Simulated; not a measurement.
# Eu2Se2Te, r2SCAN: a self-consistent calculation at fixed positions

Program: an electronic-structure code (development build), plane waves with its own PAW datasets. The cell is a known structure type with other elements put in, then strained and with its atoms displaced. It was generated, and needn't be a real material.

## Input

Lengths are in Å, energies in eV and positions fractional. Keys for the starting density, mixing and convergence are left out.

```yaml
crystal:
  lattice:
    - [4.34826, 0.083519, -4.5e-05]
    - [-2.101801, 3.64628, 0.06995]
    - [-2.150124, 1.375066, 9.796118]
  atoms:
    - { symbol: Eu, position: [0.399735, 0.608097, 0.193576] }
    - { symbol: Eu, position: [0.599105, 0.389637, 0.808203] }
    - { symbol: Se, position: [0.207394, 0.788875, 0.629572] }
    - { symbol: Se, position: [0.785621, 0.21076, 0.361787] }
    - { symbol: Te, position: [0.994648, 0.005557, 0.997239] }
kpoints:
  mp_grid: { grid: [5, 5, 2], shift: [0.5, 0.0, 0.0] }
magnetization:
  spin_polarized: false
scf:
  occupations: { method: cold, width: 0.0204 }
hamiltonian:
  pseudopotentials: { kind: paw }
  xc: r2scan
basis:
  ecutwfc: 500
```

## Result

- Free energy: -35504.7857 eV per cell, -7100.9571 eV per atom (its zero depends on the PAW datasets)
- Energy extrapolated to zero smearing: -35504.7857 eV per cell
- Valence electrons: 82
- k-points at the start of the run: 26
- Spin: not polarised

Electrons near each atom are the smooth valence density's integral over a sphere (radii in Å: Eu 1.40, Se 1.40, Te 1.40). The spheres may overlap, only waves up to 11 Å⁻¹ are summed, and the values aren't ionic charges.

| Atom | Electrons |
|---|---|
| Eu 1 | 14.62 |
| Eu 2 | 14.62 |
| Se 3 | 14.93 |
| Se 4 | 14.96 |
| Te 5 | 14.35 |

Long-wave Fourier components of the smooth valence density, as its integral over the cell times exp(-iG·r), in electrons:

| h k l | d, Å | Re | Im |
|---|---|---|---|
| 0 0 1 | 9.768 | 5.59 | -0.35 |
| 0 0 2 | 4.884 | -10.0 | 0.48 |
| 1 0 0 | 3.786 | -1.14 | 0.46 |
| 1 0 -1 | 3.669 | -4.92 | 0.35 |
| 1 -1 -1 | 3.662 | -1.37 | 0.48 |
| 0 1 0 | 3.638 | -0.30 | -0.51 |
| 0 1 1 | 3.605 | -3.61 | -0.79 |
| 1 -1 0 | 3.553 | -5.05 | 0.28 |
| 1 0 1 | 3.405 | 6.14 | 1.22 |
| 1 -1 -2 | 3.316 | 6.29 | -0.22 |
| 0 0 3 | 3.256 | 10.8 | 2.37 |
| 0 1 -1 | 3.242 | 5.36 | -1.09 |
| 0 1 2 | 3.174 | 51.0 | 1.09 |
| 1 0 -2 | 3.166 | 50.9 | -0.40 |

This state isn't known to be the ground state.
